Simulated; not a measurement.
# As4BrO6K, PBEsol: a self-consistent calculation at fixed positions

Program: an electronic-structure code (development build), plane waves with its own PAW datasets. The cell is a known structure type with other elements put in, at an estimated volume, with no exact symmetry. It was generated, and needn't be a real material.

## Input

Lengths are in Å, energies in eV and positions fractional. Keys for the starting density, mixing and convergence are left out.

```yaml
crystal:
  lattice:
    - [2.72933713, 4.59174717, -0.00297196]
    - [-2.64265404, 4.54169998, -0.07920559]
    - [0.13000437, -0.08090935, 9.16539416]
  atoms:
    - { symbol: As, position: [0.328366, 0.333255, 0.207568] }
    - { symbol: As, position: [0.686799, 0.643997, 0.204102] }
    - { symbol: As, position: [0.334842, 0.303331, 0.810941] }
    - { symbol: As, position: [0.650228, 0.681732, 0.786857] }
    - { symbol: Br, position: [0.023152, 0.980054, 0.989848] }
    - { symbol: O, position: [0.469178, 0.482319, 0.304078] }
    - { symbol: O, position: [0.468772, 0.024695, 0.321017] }
    - { symbol: O, position: [0.007853, 0.501486, 0.298807] }
    - { symbol: O, position: [0.992919, 0.481305, 0.698755] }
    - { symbol: O, position: [0.522588, 0.962069, 0.688022] }
    - { symbol: O, position: [0.444131, 0.501011, 0.668671] }
    - { symbol: K, position: [0.981436, 0.002426, 0.502199] }
kpoints:
  mp_grid: { grid: [4, 4, 2], shift: [0.0, 0.0, 0.0] }
magnetization:
  spin_polarized: false
scf:
  occupations: { method: fermi_dirac }
  lower_state_search: "off"
hamiltonian:
  pseudopotentials: { kind: paw }
  xc: pbesol
basis:
  ecutwfc: 420
```

## Result

- Free energy: -26867.4324 eV per cell, -2238.9527 eV per atom (its zero depends on the PAW datasets)
- Energy extrapolated to zero smearing: -26867.4324 eV per cell
- Valence electrons: 112
- k-points at the start of the run: 20
- Spin: not polarised

Electrons near each atom are the smooth valence density's integral over a sphere (radii in Å: As 1.40, Br 1.40, O 0.95, K 1.40). The spheres may overlap, only waves up to 11 Å⁻¹ are summed, and the values aren't ionic charges.

| Atom | Electrons |
|---|---|
| As 1 | 16.27 |
| As 2 | 14.47 |
| As 3 | 14.31 |
| As 4 | 15.47 |
| Br 5 | 6.00 |
| O 6 | 5.91 |
| O 7 | 5.67 |
| O 8 | 5.88 |
| O 9 | 5.71 |
| O 10 | 5.89 |
| O 11 | 5.56 |
| K 12 | 7.77 |

Long-wave Fourier components of the smooth valence density, as its integral over the cell times exp(-iG·r), in electrons:

| h k l | d, Å | Re | Im |
|---|---|---|---|
| 0 0 1 | 9.162 | 1.28 | -0.05 |
| 1 0 0 | 4.668 | -22.5 | -3.33 |
| 0 1 0 | 4.590 | -21.9 | -1.62 |
| 0 0 2 | 4.581 | -50.9 | 0.48 |
| 1 1 0 | 4.566 | -25.6 | 1.15 |
| 1 0 1 | 4.186 | -4.51 | -2.96 |
| 0 1 -1 | 4.160 | -1.82 | -5.76 |
| 1 0 -1 | 4.133 | -2.50 | 0.49 |
| 1 1 -1 | 4.116 | -8.78 | 0.17 |
| 1 1 1 | 4.057 | -3.24 | -2.19 |
| 0 1 1 | 4.050 | -7.78 | 4.03 |
| 0 1 -2 | 3.298 | 28.8 | -3.53 |
| 1 0 2 | 3.295 | 33.6 | -0.46 |
| 1 1 -2 | 3.264 | 36.8 | 4.12 |

This state isn't known to be the ground state.
